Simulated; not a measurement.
# BeCaF6, revPBE with spin-orbit coupling: a self-consistent calculation at fixed positions

Program: an electronic-structure code (development build), plane waves with its own PAW datasets. The cell is a known structure type with other elements put in, at an estimated volume, with no exact symmetry. It was generated, and needn't be a real material.

## Input

Lengths are in Å, energies in eV and positions fractional. Keys for the starting density, mixing and convergence are left out.

```yaml
crystal:
  lattice:
    - [2.73154444, 4.62672031, -0.07872704]
    - [-2.61728698, 4.5607539, -0.01280079]
    - [-0.09637229, -3.1092118, 4.66440193]
  atoms:
    - { symbol: Be, position: [0.973967, 0.005625, 0.969621] }
    - { symbol: Ca, position: [0.449422, 0.504249, 0.482379] }
    - { symbol: F, position: [0.211786, 0.639121, 0.774961] }
    - { symbol: F, position: [0.947173, 0.220509, 0.808659] }
    - { symbol: F, position: [0.611134, 0.94843, 0.786309] }
    - { symbol: F, position: [0.79333, 0.346604, 0.228904] }
    - { symbol: F, position: [0.061105, 0.780751, 0.242557] }
    - { symbol: F, position: [0.342472, 0.088735, 0.220821] }
kpoints:
  mp_grid: { grid: [4, 4, 4], shift: [0.0, 0.0, 0.0] }
magnetization:
  noncollinear: true
  spin_orbit: true
scf:
  occupations: { method: fermi_dirac, width: 0.0267 }
hamiltonian:
  pseudopotentials: { kind: paw_fr }
  xc: revpbe
basis:
  ecutwfc: 420
```

## Result

- Free energy: -6774.2822 eV per cell, -846.7853 eV per atom (its zero depends on the PAW datasets)
- Energy extrapolated to zero smearing: -6774.2479 eV per cell
- Valence electrons: 54
- k-points at the start of the run: 36
- Spin: spinor wavefunctions, with every site's spin moment under 0.01 μB

Electrons near each atom are the smooth valence density's integral over a sphere (radii in Å: Be 1.31, Ca 1.40, F 0.96). The spheres may overlap, only waves up to 11 Å⁻¹ are summed, and the values aren't ionic charges.

| Atom | Electrons |
|---|---|
| Be 1 | 2.75 |
| Ca 2 | 8.58 |
| F 3 | 6.61 |
| F 4 | 6.61 |
| F 5 | 6.59 |
| F 6 | 6.55 |
| F 7 | 6.59 |
| F 8 | 6.60 |

Long-wave Fourier components of the smooth valence density, as its integral over the cell times exp(-iG·r), in electrons:

| h k l | d, Å | Re | Im |
|---|---|---|---|
| 0 0 1 | 4.632 | 0.63 | -1.12 |
| 1 1 -1 | 4.386 | -1.92 | -1.98 |
| 1 0 0 | 4.386 | 0.74 | -3.71 |
| 0 1 0 | 4.358 | -0.25 | -1.47 |
| 1 0 -1 | 3.934 | 9.66 | 3.53 |
| 0 1 -1 | 3.800 | 11.8 | -2.99 |
| 1 1 0 | 3.797 | 9.53 | 1.72 |
| 1 1 -2 | 2.797 | 4.05 | -1.69 |
| 0 1 1 | 2.781 | 4.37 | -1.19 |
| 1 0 1 | 2.747 | 4.87 | 1.24 |
| 2 1 -1 | 2.685 | -11.0 | 0.21 |
| 1 -1 0 | 2.673 | -8.75 | 1.68 |
| 1 2 -1 | 2.629 | -6.59 | -0.28 |
| 1 0 -2 | 2.422 | -7.41 | -0.85 |

A later search on this cell and these settings reached a state 42 meV per atom lower, so the state above isn't the ground state.
